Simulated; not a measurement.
# SeCs2Cl6, PBE: a self-consistent calculation at fixed positions

Program: an electronic-structure code (development build), plane waves with its own PAW datasets. The cell matches entry 1010187 of the Crystallography Open Database, at 1.038 times its volume per atom.

## Input

Lengths are in Å, energies in eV and positions fractional. Keys for the starting density, mixing and convergence are left out.

```yaml
crystal:
  lattice:
    - [0.0, 5.195056, 5.195056]
    - [5.195056, 0.0, 5.195056]
    - [5.195056, 5.195056, 0.0]
  atoms:
    - { symbol: Se, position: [0.0, 0.0, 0.0] }
    - { symbol: Cs, position: [0.25, 0.25, 0.25] }
    - { symbol: Cs, position: [0.75, 0.75, 0.75] }
    - { symbol: Cl, position: [0.765, 0.235, 0.235] }
    - { symbol: Cl, position: [0.235, 0.765, 0.235] }
    - { symbol: Cl, position: [0.235, 0.765, 0.765] }
    - { symbol: Cl, position: [0.765, 0.235, 0.765] }
    - { symbol: Cl, position: [0.235, 0.235, 0.765] }
    - { symbol: Cl, position: [0.765, 0.765, 0.235] }
kpoints:
  mp_grid: { grid: [3, 3, 3], shift: [0.0, 0.0, 0.0] }
magnetization:
  spin_polarized: false
scf:
  occupations: { method: gaussian, width: 0.0147 }
  lower_state_search: "off"
hamiltonian:
  pseudopotentials: { kind: paw }
  xc: pbe
basis:
  ecutwfc: 420
```

## Result

- Free energy: -23298.1479 eV per cell, -2588.6831 eV per atom (its zero depends on the PAW datasets)
- Energy extrapolated to zero smearing: -23298.1479 eV per cell
- Valence electrons: 76
- k-points at the start of the run: 4
- Spin: not polarised

Electrons near each atom are the smooth valence density's integral over a sphere (radii in Å: Se 1.40, Cs 1.40, Cl 1.28). The spheres may overlap, only waves up to 11 Å⁻¹ are summed, and the values aren't ionic charges.

| Atom | Electrons |
|---|---|
| Se 1 | 14.73 |
| Cs 2 | 6.68 |
| Cs 3 | 6.68 |
| Cl 4 | 6.17 |
| Cl 5 | 6.17 |
| Cl 6 | 6.17 |
| Cl 7 | 6.17 |
| Cl 8 | 6.17 |
| Cl 9 | 6.17 |

Long-wave Fourier components of the smooth valence density, as its integral over the cell times exp(-iG·r), in electrons:

| h k l | d, Å | Re | Im |
|---|---|---|---|
| 0 0 1 | 5.999 | 17.4 | 0.00 |
| 0 1 0 | 5.999 | 17.4 | 0.00 |
| 1 0 0 | 5.999 | 17.4 | 0.00 |
| 1 1 1 | 5.999 | 17.4 | 0.00 |
| 0 1 1 | 5.195 | 12.9 | 0.00 |
| 1 0 1 | 5.195 | 12.9 | 0.00 |
| 1 1 0 | 5.195 | 12.9 | 0.00 |
| 0 1 -1 | 3.674 | 11.6 | 0.00 |
| 1 0 -1 | 3.674 | 11.6 | 0.00 |
| 1 1 2 | 3.674 | 11.6 | 0.00 |
| 1 2 1 | 3.674 | 11.6 | 0.00 |
| 1 -1 0 | 3.674 | 11.6 | 0.00 |
| 2 1 1 | 3.674 | 11.6 | 0.00 |
| 0 1 2 | 3.133 | 10.2 | 0.00 |

This state isn't known to be the ground state.
